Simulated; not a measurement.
# BaSb2O6, a composed functional: a self-consistent calculation at fixed positions

Program: an electronic-structure code (development build), plane waves with its own PAW datasets. The cell matches entry 2009658 of the Crystallography Open Database, at 1.011 times its volume per atom.

## Input

Lengths are in Å, energies in eV and positions fractional. Keys for the starting density, mixing and convergence are left out.

```yaml
crystal:
  lattice:
    - [2.661782, 4.610339, 0.0]
    - [-2.661782, 4.610339, 0.0]
    - [0.0, 0.0, 5.781883]
  atoms:
    - { symbol: Ba, position: [0.0, 0.0, 0.0] }
    - { symbol: Sb, position: [0.33333, 0.33334, 0.5] }
    - { symbol: Sb, position: [0.66667, 0.66666, 0.5] }
    - { symbol: O, position: [0.3875, 0.6125, 0.3159] }
    - { symbol: O, position: [0.0, 0.3875, 0.3159] }
    - { symbol: O, position: [0.6125, 0.0, 0.3159] }
    - { symbol: O, position: [0.0, 0.6125, 0.6841] }
    - { symbol: O, position: [0.6125, 0.3875, 0.6841] }
    - { symbol: O, position: [0.3875, 0.0, 0.6841] }
kpoints:
  mp_grid: { grid: [2, 2, 2], shift: [0, 0, 0] }
magnetization:
  spin_polarized: false
scf:
  occupations: { method: fermi_dirac }
hamiltonian:
  pseudopotentials: { kind: paw }
  xc:
    exchange: pbe
    correlation: pbe
    exx: [{ coeff: 0.322, omega: 0.94 }, { coeff: 0.095 }]
basis:
  ecutwfc: 420
```

## Result

The hybrid ran on the mesh above. Its free energy and density were then corrected to a 4×4×3 mesh, by adding the change that a PBE run showed between the two meshes.

- Free energy: -22337.3158 eV per cell, -2481.9240 eV per atom (its zero depends on the PAW datasets)
- Valence electrons: 76
- k-points at the start of the run: 4
- Spin: not polarised

Electrons near each atom are the smooth valence density's integral over a sphere (radii in Å: Ba 1.40, Sb 1.40, O 0.95). The spheres may overlap, only waves up to 11 Å⁻¹ are summed, and the values aren't ionic charges.

| Atom | Electrons |
|---|---|
| Ba 1 | 7.31 |
| Sb 2 | 14.15 |
| Sb 3 | 14.15 |
| O 4 | 5.83 |
| O 5 | 5.83 |
| O 6 | 5.83 |
| O 7 | 5.83 |
| O 8 | 5.83 |
| O 9 | 5.83 |

Long-wave Fourier components of the smooth valence density, as its integral over the cell times exp(-iG·r), in electrons:

| h k l | d, Å | Re | Im |
|---|---|---|---|
| 0 0 1 | 5.782 | -31.3 | 0.00 |
| 0 1 0 | 4.610 | -10.9 | 0.00 |
| 1 0 0 | 4.610 | -10.9 | 0.00 |
| 1 1 0 | 4.610 | -10.9 | 0.00 |
| 0 1 1 | 3.605 | 16.5 | 0.00 |
| 0 1 -1 | 3.605 | 16.5 | 0.00 |
| 1 0 1 | 3.605 | 16.5 | 0.00 |
| 1 0 -1 | 3.605 | 16.5 | 0.00 |
| 1 1 1 | 3.605 | 16.5 | 0.00 |
| 1 1 -1 | 3.605 | 16.5 | 0.00 |
| 0 0 2 | 2.891 | 2.13 | 0.00 |
| 1 -1 0 | 2.662 | 7.02 | 0.00 |
| 1 2 0 | 2.662 | 7.02 | 0.00 |
| 2 1 0 | 2.662 | 7.02 | 0.00 |

This state isn't known to be the ground state.
